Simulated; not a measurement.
# Ru2Ag2, PBE with spin-orbit coupling: a self-consistent calculation at fixed positions

Program: an electronic-structure code (development build), plane waves with its own PAW datasets. The cell is a known structure type with other elements put in, at an estimated volume. It was generated, and needn't be a real material.

## Input

Lengths are in Å, energies in eV and positions fractional. Keys for the starting density, mixing and convergence are left out.

```yaml
crystal:
  lattice:
    - [1.848098, 3.200996, 0.0]
    - [-1.848098, 3.200996, 0.0]
    - [0.0, 0.0, 5.921147]
  atoms:
    - { symbol: Ru, position: [0.3333, 0.3334, 0.0] }
    - { symbol: Ru, position: [0.6666, 0.6667, 0.5] }
    - { symbol: Ag, position: [0.3333, 0.3334, 0.3823] }
    - { symbol: Ag, position: [0.6666, 0.6667, 0.8823] }
kpoints:
  mp_grid: { grid: [6, 6, 3], shift: [0.0, 0.0, 0.0] }
magnetization:
  noncollinear: true
  spin_orbit: true
scf:
  occupations: { method: fermi_dirac }
hamiltonian:
  pseudopotentials: { kind: paw_fr }
  xc: pbe
basis:
  ecutwfc: 420
```

## Result

- Free energy: -26933.7675 eV per cell, -6733.4419 eV per atom (its zero depends on the PAW datasets)
- Energy extrapolated to zero smearing: -26933.6400 eV per cell
- Valence electrons: 70
- k-points at the start of the run: 26
- Spin: spinor wavefunctions, with every site's spin moment under 0.01 μB

Electrons near each atom are the smooth valence density's integral over a sphere (radii in Å: Ru 1.40, Ag 1.40). The spheres may overlap, only waves up to 11 Å⁻¹ are summed, and the values aren't ionic charges.

| Atom | Electrons |
|---|---|
| Ru 1 | 15.76 |
| Ru 2 | 15.76 |
| Ag 3 | 19.07 |
| Ag 4 | 19.07 |

Long-wave Fourier components of the smooth valence density, as its integral over the cell times exp(-iG·r), in electrons:

| h k l | d, Å | Re | Im |
|---|---|---|---|
| 0 1 0 | 3.201 | -23.3 | 0.01 |
| 1 0 0 | 3.201 | -23.3 | -0.01 |
| 1 1 0 | 3.201 | -23.2 | 0.00 |
| 0 0 2 | 2.961 | 21.3 | 24.7 |
| 0 1 1 | 2.816 | -13.9 | -0.49 |
| 0 1 -1 | 2.816 | 13.9 | -0.50 |
| 1 0 1 | 2.816 | -13.9 | -0.50 |
| 1 0 -1 | 2.816 | 13.9 | -0.49 |
| 1 1 1 | 2.816 | 13.9 | 0.49 |
| 1 1 -1 | 2.816 | -13.9 | 0.49 |
| 0 1 2 | 2.174 | -7.53 | -9.17 |
| 0 1 -2 | 2.174 | -7.53 | 9.18 |
| 1 0 2 | 2.174 | -7.53 | -9.18 |
| 1 0 -2 | 2.174 | -7.53 | 9.17 |

This state isn't known to be the ground state.
